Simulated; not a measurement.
# Sb8Te4Se8, r2SCAN: a self-consistent calculation at fixed positions

Program: an electronic-structure code (development build), plane waves with its own PAW datasets. The cell is disordered. It was generated, and needn't be a real material.

## Input

Lengths are in Å, energies in eV and positions fractional. Keys for the starting density, mixing and convergence are left out.

```yaml
crystal:
  lattice:
    - [8.001479, 0.307444, 0.299406]
    - [-0.028618, 8.711267, -0.532028]
    - [-1.057077, -0.566515, 9.091312]
  atoms:
    - { symbol: Sb, position: [0.49824, 0.244437, 0.182814] }
    - { symbol: Sb, position: [0.468988, 0.433635, 0.86803] }
    - { symbol: Sb, position: [0.857026, 0.468508, 0.844351] }
    - { symbol: Sb, position: [0.296403, 0.725404, 0.712318] }
    - { symbol: Sb, position: [0.931083, 0.837178, 0.836871] }
    - { symbol: Sb, position: [0.649359, 0.155469, 0.509622] }
    - { symbol: Sb, position: [0.247855, 0.659697, 0.349201] }
    - { symbol: Sb, position: [0.031743, 0.216585, 0.610319] }
    - { symbol: Te, position: [0.245842, 0.949221, 0.140663] }
    - { symbol: Te, position: [0.480903, 0.055791, 0.801107] }
    - { symbol: Te, position: [0.163665, 0.241185, 0.956615] }
    - { symbol: Te, position: [0.672828, 0.566962, 0.533632] }
    - { symbol: Se, position: [0.863474, 0.685156, 0.181584] }
    - { symbol: Se, position: [0.171693, 0.611551, 0.010405] }
    - { symbol: Se, position: [0.903258, 0.024192, 0.280402] }
    - { symbol: Se, position: [0.861547, 0.369394, 0.281007] }
    - { symbol: Se, position: [0.324441, 0.351506, 0.474586] }
    - { symbol: Se, position: [0.802399, 0.156664, 0.994432] }
    - { symbol: Se, position: [0.307095, 0.996156, 0.483264] }
    - { symbol: Se, position: [0.556042, 0.780281, 0.996216] }
kpoints:
  mp_grid: { grid: [3, 2, 2], shift: [0.5, 0.0, 0.0] }
magnetization:
  spin_polarized: false
scf:
  occupations: { method: fermi_dirac }
  lower_state_search: "off"
hamiltonian:
  pseudopotentials: { kind: paw }
  xc: r2scan
basis:
  ecutwfc: 500
```

## Result

- Free energy: -123787.7507 eV per cell, -6189.3875 eV per atom (its zero depends on the PAW datasets)
- Energy extrapolated to zero smearing: -123787.4864 eV per cell
- Valence electrons: 312
- k-points at the start of the run: 8
- Spin: not polarised

Electrons near each atom are the smooth valence density's integral over a sphere (radii in Å: Sb 1.40, Te 1.40, Se 1.40). The spheres may overlap, only waves up to 11 Å⁻¹ are summed, and the values aren't ionic charges.

| Atom | Electrons |
|---|---|
| Sb 1 | 12.80 |
| Sb 2 | 12.84 |
| Sb 3 | 12.84 |
| Sb 4 | 12.81 |
| Sb 5 | 12.76 |
| Sb 6 | 12.79 |
| Sb 7 | 12.76 |
| Sb 8 | 12.81 |
| Te 9 | 13.87 |
| Te 10 | 13.91 |
| Te 11 | 13.95 |
| Te 12 | 13.86 |
| Se 13 | 14.65 |
| Se 14 | 14.78 |
| Se 15 | 14.68 |
| Se 16 | 14.66 |
| Se 17 | 14.76 |
| Se 18 | 14.75 |
| Se 19 | 14.78 |
| Se 20 | 14.71 |

Long-wave Fourier components of the smooth valence density, as the integral over the cell of the density times exp(-iG·r), in electrons:

| h k l | d, Å | Re | Im |
|---|---|---|---|
| 0 0 1 | 9.075 | 23.9 | -5.15 |
| 0 1 0 | 8.660 | 2.20 | -18.3 |
| 1 0 0 | 7.985 | -0.33 | -10.5 |
| 0 1 -1 | 6.676 | 1.35 | 26.3 |
| 1 0 -1 | 6.238 | 6.87 | 27.2 |
| 1 1 0 | 5.939 | 13.2 | -4.20 |
| 0 1 1 | 5.922 | -1.23 | 12.9 |
| 1 -1 0 | 5.804 | -18.6 | -12.4 |
| 1 0 1 | 5.778 | 20.2 | -8.85 |
| 1 1 -1 | 5.321 | -18.8 | 22.7 |
| 1 -1 1 | 4.944 | -15.8 | 13.8 |
| 1 -1 -1 | 4.837 | 7.17 | 5.45 |
| 1 1 1 | 4.680 | -0.44 | 2.31 |
| 0 0 2 | 4.537 | 22.9 | 20.0 |

This state isn't known to be the ground state.
